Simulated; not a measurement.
# ZrK2B2O6, PBEsol: a self-consistent calculation at fixed positions

Program: an electronic-structure code (development build), plane waves with its own PAW datasets. The cell is a slab in vacuum. It was generated, and needn't be a real material.

## Input

Lengths are in Å, energies in eV and positions fractional. Keys for the starting density, mixing and convergence are left out.

```yaml
crystal:
  lattice:
    - [6.567394, 0.0, 0.0]
    - [-2.014975, 4.776843, 0.0]
    - [0.0, 0.0, 18.72222871]
  atoms:
    - { symbol: Zr, position: [0.978906, 0.040802, 0.411599] }
    - { symbol: K, position: [0.574062, 0.332302, 0.45563077] }
    - { symbol: K, position: [0.202821, 0.157996, 0.588401] }
    - { symbol: B, position: [0.10359, 0.605293, 0.50528522] }
    - { symbol: B, position: [0.634626, 0.869095, 0.5475125] }
    - { symbol: O, position: [0.133844, 0.41932, 0.46252433] }
    - { symbol: O, position: [0.13586, 0.830826, 0.46143105] }
    - { symbol: O, position: [0.042448, 0.586185, 0.57702383] }
    - { symbol: O, position: [0.63209, 0.658744, 0.58244127] }
    - { symbol: O, position: [0.642212, 0.10587, 0.58735193] }
    - { symbol: O, position: [0.712339, 0.938817, 0.47101951] }
kpoints:
  mp_grid: { grid: [3, 4, 1], shift: [0.5, 0.5, 0.0] }
magnetization:
  spin_polarized: false
scf:
  occupations: { method: fermi_dirac }
hamiltonian:
  pseudopotentials: { kind: paw }
  xc: pbesol
basis:
  ecutwfc: 420
```

## Result

- Free energy: -10834.1827 eV per cell, -984.9257 eV per atom (its zero depends on the PAW datasets)
- Energy extrapolated to zero smearing: -10834.0900 eV per cell
- Valence electrons: 72
- k-points at the start of the run: 6
- Spin: not polarised

Electrons near each atom are the smooth valence density's integral over a sphere (radii in Å: Zr 1.40, K 1.40, B 1.15, O 0.95). The spheres may overlap, only waves up to 11 Å⁻¹ are summed, and the values aren't ionic charges.

| Atom | Electrons |
|---|---|
| Zr 1 | 10.30 |
| K 2 | 7.85 |
| K 3 | 7.83 |
| B 4 | 5.49 |
| B 5 | 5.21 |
| O 6 | 5.88 |
| O 7 | 5.85 |
| O 8 | 5.68 |
| O 9 | 5.78 |
| O 10 | 5.59 |
| O 11 | 5.75 |

Long-wave Fourier components of the smooth valence density, as its integral over the cell times exp(-iG·r), in electrons:

| h k l | d, Å | Re | Im |
|---|---|---|---|
| 0 0 1 | 18.722 | -64.6 | 2.21 |
| 0 0 2 | 9.361 | 45.3 | -3.07 |
| 0 0 3 | 6.241 | -21.0 | 1.29 |
| 1 0 0 | 6.051 | 9.56 | 2.08 |
| 1 0 1 | 5.758 | -8.20 | -6.87 |
| 1 0 -1 | 5.758 | -8.23 | 3.30 |
| 1 0 2 | 5.082 | 5.09 | 9.14 |
| 1 0 -2 | 5.082 | 4.62 | -7.11 |
| 0 1 0 | 4.777 | 7.82 | -2.81 |
| 1 -1 0 | 4.754 | 5.37 | 2.73 |
| 0 0 4 | 4.681 | -1.02 | 3.49 |
| 0 1 1 | 4.629 | -7.40 | -0.99 |
| 0 1 -1 | 4.629 | -5.19 | 5.01 |
| 1 -1 1 | 4.608 | -3.01 | -5.23 |

This state isn't known to be the ground state.
